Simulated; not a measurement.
# Au2I2Ag2Cl2, a composed functional: a self-consistent calculation at fixed positions

Program: an electronic-structure code (development build), plane waves with its own PAW datasets. The cell is a known structure type with other elements put in, at an estimated volume. It was generated, and needn't be a real material.

## Input

Lengths are in Å, energies in eV and positions fractional. Keys for the starting density, mixing and convergence are left out.

```yaml
crystal:
  lattice:
    - [4.531725, 0.0, 0.0]
    - [2.265863, -7.34534, 0.0]
    - [0.0, 0.0, -7.164928]
  atoms:
    - { symbol: Au, position: [0.39647, 0.20706, 0.25] }
    - { symbol: Au, position: [0.60353, 0.79294, 0.75] }
    - { symbol: I, position: [0.29755, 0.4049, 0.75] }
    - { symbol: I, position: [0.70245, 0.5951, 0.25] }
    - { symbol: Ag, position: [0.88317, 0.23366, 0.75] }
    - { symbol: Ag, position: [0.11683, 0.76634, 0.25] }
    - { symbol: Cl, position: [0.0, 0.0, 0.5] }
    - { symbol: Cl, position: [0.0, 0.0, 0.0] }
kpoints:
  mp_grid: { grid: [4, 3, 3], shift: [0.5, 0.0, 0.0] }
magnetization:
  spin_polarized: false
scf:
  occupations: { method: fermi_dirac }
  lower_state_search: "off"
hamiltonian:
  pseudopotentials: { kind: paw }
  xc:
    exchange: { pbe: { weight: 1.0, kappa: 0.552, mu: 0.1402 } }
    correlation: lda
basis:
  ecutwfc: 420
```

## Result

- Free energy: -58515.9775 eV per cell, -7314.4972 eV per atom (its zero depends on the PAW datasets)
- Energy extrapolated to zero smearing: -58515.9335 eV per cell
- Valence electrons: 124
- k-points at the start of the run: 12
- Spin: not polarised

Electrons near each atom are the smooth valence density's integral over a sphere (radii in Å: Au 1.40, I 1.40, Ag 1.40, Cl 1.28). The spheres may overlap, only waves up to 11 Å⁻¹ are summed, and the values aren't ionic charges.

| Atom | Electrons |
|---|---|
| Au 1 | 17.47 |
| Au 2 | 17.47 |
| I 3 | 15.14 |
| I 4 | 15.14 |
| Ag 5 | 18.18 |
| Ag 6 | 18.18 |
| Cl 7 | 6.18 |
| Cl 8 | 6.18 |

Long-wave Fourier components of the smooth valence density, as its integral over the cell times exp(-iG·r), in electrons:

| h k l | d, Å | Re | Im |
|---|---|---|---|
| 0 1 0 | 7.345 | -0.07 | 0.00 |
| 0 1 1 | 5.129 | 17.4 | 0.00 |
| 0 1 -1 | 5.129 | -17.4 | 0.00 |
| 1 0 0 | 4.330 | 1.65 | 0.00 |
| 1 1 0 | 4.330 | 1.65 | 0.00 |
| 1 0 1 | 3.706 | -13.2 | 0.00 |
| 1 0 -1 | 3.706 | 13.2 | 0.00 |
| 1 1 1 | 3.706 | 13.2 | 0.00 |
| 1 1 -1 | 3.706 | -13.2 | 0.00 |
| 0 2 0 | 3.673 | -33.9 | 0.00 |
| 0 0 2 | 3.583 | -69.4 | 0.00 |
| 1 2 0 | 3.326 | 18.6 | 0.00 |
| 1 -1 0 | 3.326 | 18.6 | 0.00 |
| 0 2 1 | 3.268 | -27.7 | 0.00 |

This state isn't known to be the ground state.
